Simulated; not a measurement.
# V3BiSe4, a composed functional: a self-consistent calculation at fixed positions

Program: an electronic-structure code (development build), plane waves with its own PAW datasets. The cell is a known structure type with other elements put in, at an estimated volume. It was generated, and needn't be a real material.

## Input

Lengths are in Å, energies in eV and positions fractional. Keys for the starting density, mixing and convergence are left out.

```yaml
crystal:
  lattice:
    - [0.0, 5.738613, 0.0]
    - [5.738613, 0.0, 0.0]
    - [2.869307, 2.869307, -5.717426]
  atoms:
    - { symbol: V, position: [0.5, 0.5, 0.0] }
    - { symbol: Bi, position: [0.0, 0.0, 0.0] }
    - { symbol: Se, position: [0.61081, 0.61081, 0.26258] }
    - { symbol: Se, position: [0.38919, 0.87339, 0.73742] }
    - { symbol: Se, position: [0.12661, 0.12661, 0.26258] }
    - { symbol: Se, position: [0.87339, 0.38919, 0.73742] }
    - { symbol: V, position: [0.75, 0.25, 0.5] }
    - { symbol: V, position: [0.25, 0.75, 0.5] }
kpoints:
  mp_grid: { grid: [4, 4, 3], shift: [0.5, 0.5, 0.5] }
magnetization:
  spin_polarized: false
scf:
  occupations: { method: fermi_dirac, width: 0.0666 }
  lower_state_search: "off"
hamiltonian:
  pseudopotentials: { kind: paw }
  xc:
    exchange: { pbe: { weight: 1.0, kappa: 0.893, mu: 0.1921 } }
    correlation: lda
basis:
  ecutwfc: 420
```

## Result

- Free energy: -43210.2285 eV per cell, -5401.2786 eV per atom (its zero depends on the PAW datasets)
- Energy extrapolated to zero smearing: -43210.1107 eV per cell
- Valence electrons: 118
- k-points at the start of the run: 16
- Spin: not polarised

Electrons near each atom are the smooth valence density's integral over a sphere (radii in Å: V 1.40, Bi 1.40, Se 1.40). The spheres may overlap, only waves up to 11 Å⁻¹ are summed, and the values aren't ionic charges.

| Atom | Electrons |
|---|---|
| V 1 | 12.11 |
| Bi 2 | 13.02 |
| Se 3 | 15.35 |
| Se 4 | 15.35 |
| Se 5 | 15.35 |
| Se 6 | 15.35 |
| V 7 | 12.18 |
| V 8 | 12.18 |

Long-wave Fourier components of the smooth valence density, as its integral over the cell times exp(-iG·r), in electrons:

| h k l | d, Å | Re | Im |
|---|---|---|---|
| 0 0 1 | 5.717 | -3.65 | 0.00 |
| 0 1 0 | 5.129 | -1.18 | 0.00 |
| 0 1 1 | 5.129 | -1.18 | 0.00 |
| 1 0 0 | 5.129 | -1.18 | 0.00 |
| 1 0 1 | 5.129 | -1.18 | 0.00 |
| 1 -1 0 | 4.058 | 0.36 | 0.00 |
| 1 1 1 | 4.058 | 0.37 | 0.00 |
| 1 1 2 | 3.309 | 35.5 | 46.2 |
| 1 -1 1 | 3.309 | 35.5 | -46.2 |
| 1 -1 -1 | 3.309 | 35.5 | 46.2 |
| 1 1 0 | 3.309 | 35.5 | -46.2 |
| 0 1 -1 | 3.175 | 1.43 | 0.00 |
| 1 0 -1 | 3.175 | 1.43 | 0.00 |
| 0 1 2 | 3.175 | 1.43 | 0.00 |

This state isn't known to be the ground state.
